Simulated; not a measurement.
# Co4Sb4S4, r2SCAN +U: a self-consistent calculation at fixed positions

Program: an electronic-structure code (development build), plane waves with its own PAW datasets. The cell matches entry 9004093 of the Crystallography Open Database, at 0.967 times its volume per atom.

## Input

Lengths are in Å, energies in eV and positions fractional. Keys for the starting density, mixing and convergence are left out.

```yaml
crystal:
  lattice:
    - [4.81911269, 5.78728657, 0.0]
    - [4.81911269, -5.78728657, 0.0]
    - [0.0, 0.0, 3.56810149]
  atoms:
    - { symbol: Co, position: [0.1403, 0.1403, 0.0], spin: 3.0 }
    - { symbol: Co, position: [0.6403, 0.6403, 0.0], spin: -3.0 }
    - { symbol: Co, position: [0.1097, 0.6097, 0.5], spin: 3.0 }
    - { symbol: Co, position: [0.6097, 0.1097, 0.5], spin: -3.0 }
    - { symbol: Sb, position: [0.2076, 0.8336, 0.0] }
    - { symbol: Sb, position: [0.7076, 0.3336, 0.0] }
    - { symbol: Sb, position: [0.4164, 0.5424, 0.5] }
    - { symbol: Sb, position: [0.9164, 0.0424, 0.5] }
    - { symbol: S, position: [0.04385, 0.41015, 0.0] }
    - { symbol: S, position: [0.54385, 0.91015, 0.0] }
    - { symbol: S, position: [0.33985, 0.20615, 0.5] }
    - { symbol: S, position: [0.83985, 0.70615, 0.5] }
kpoints:
  mp_grid: { grid: [3, 3, 5], shift: [0.5, 0.5, 0.5] }
magnetization:
  spin_polarized: true
scf:
  occupations: { method: cold, width: 0.0311 }
hamiltonian:
  pseudopotentials: { kind: paw }
  xc: r2scan
  hubbard:
    projectors: all-electron-ortho-atomic
    sites: [{ species: Co, l: d, u_eff: 6.99 }]
basis:
  ecutwfc: 500
```

## Result

- Free energy: -50136.0091 eV per cell, -4178.0008 eV per atom (its zero depends on the PAW datasets)
- Energy extrapolated to zero smearing: -50136.0088 eV per cell
- Valence electrons: 152
- k-points at the start of the run: 15
- Spin: collinear
- Total spin moment of the cell: about 0.0 μB

Electrons near each atom are the smooth valence density's integral over a sphere (radii in Å: Co 1.39, Sb 1.40, S 1.32). The spheres may overlap, only waves up to 11 Å⁻¹ are summed, and the values aren't ionic charges. The spin moments are the program's own, from other spheres that don't overlap.

| Atom | Electrons | Spin moment, μB |
|---|---|---|
| Co 1 | 17.15 | 1.49 |
| Co 2 | 17.15 | -1.49 |
| Co 3 | 17.14 | 1.52 |
| Co 4 | 17.14 | -1.52 |
| Sb 5 | 13.29 | -0.15 |
| Sb 6 | 13.29 | 0.15 |
| Sb 7 | 13.26 | 0.03 |
| Sb 8 | 13.26 | -0.03 |
| S 9 | 5.54 | -0.12 |
| S 10 | 5.54 | 0.12 |
| S 11 | 5.53 | -0.05 |
| S 12 | 5.53 | 0.05 |

Long-wave Fourier components of the smooth valence density, as its integral over the cell times exp(-iG·r), in electrons:

| h k l | d, Å | Re | Im |
|---|---|---|---|
| 1 -1 0 | 5.787 | -0.03 | -0.01 |
| 1 1 0 | 4.819 | 17.6 | -0.01 |
| 0 2 0 | 3.703 | 4.52 | -44.5 |
| 2 0 0 | 3.703 | -4.57 | -44.5 |
| 0 0 1 | 3.568 | 0.11 | 0.00 |
| 1 -1 1 | 3.037 | 18.8 | -17.5 |
| 1 -1 -1 | 3.037 | 18.8 | -17.5 |
| 2 -2 0 | 2.894 | 48.3 | 24.4 |
| 1 1 1 | 2.868 | 0.04 | -60.2 |
| 1 1 -1 | 2.868 | 0.04 | -60.2 |
| 0 2 1 | 2.570 | -24.7 | 26.6 |
| 0 2 -1 | 2.570 | -24.7 | 26.6 |
| 2 0 1 | 2.570 | -24.7 | -26.6 |
| 2 0 -1 | 2.570 | -24.7 | -26.6 |

This state isn't known to be the ground state.
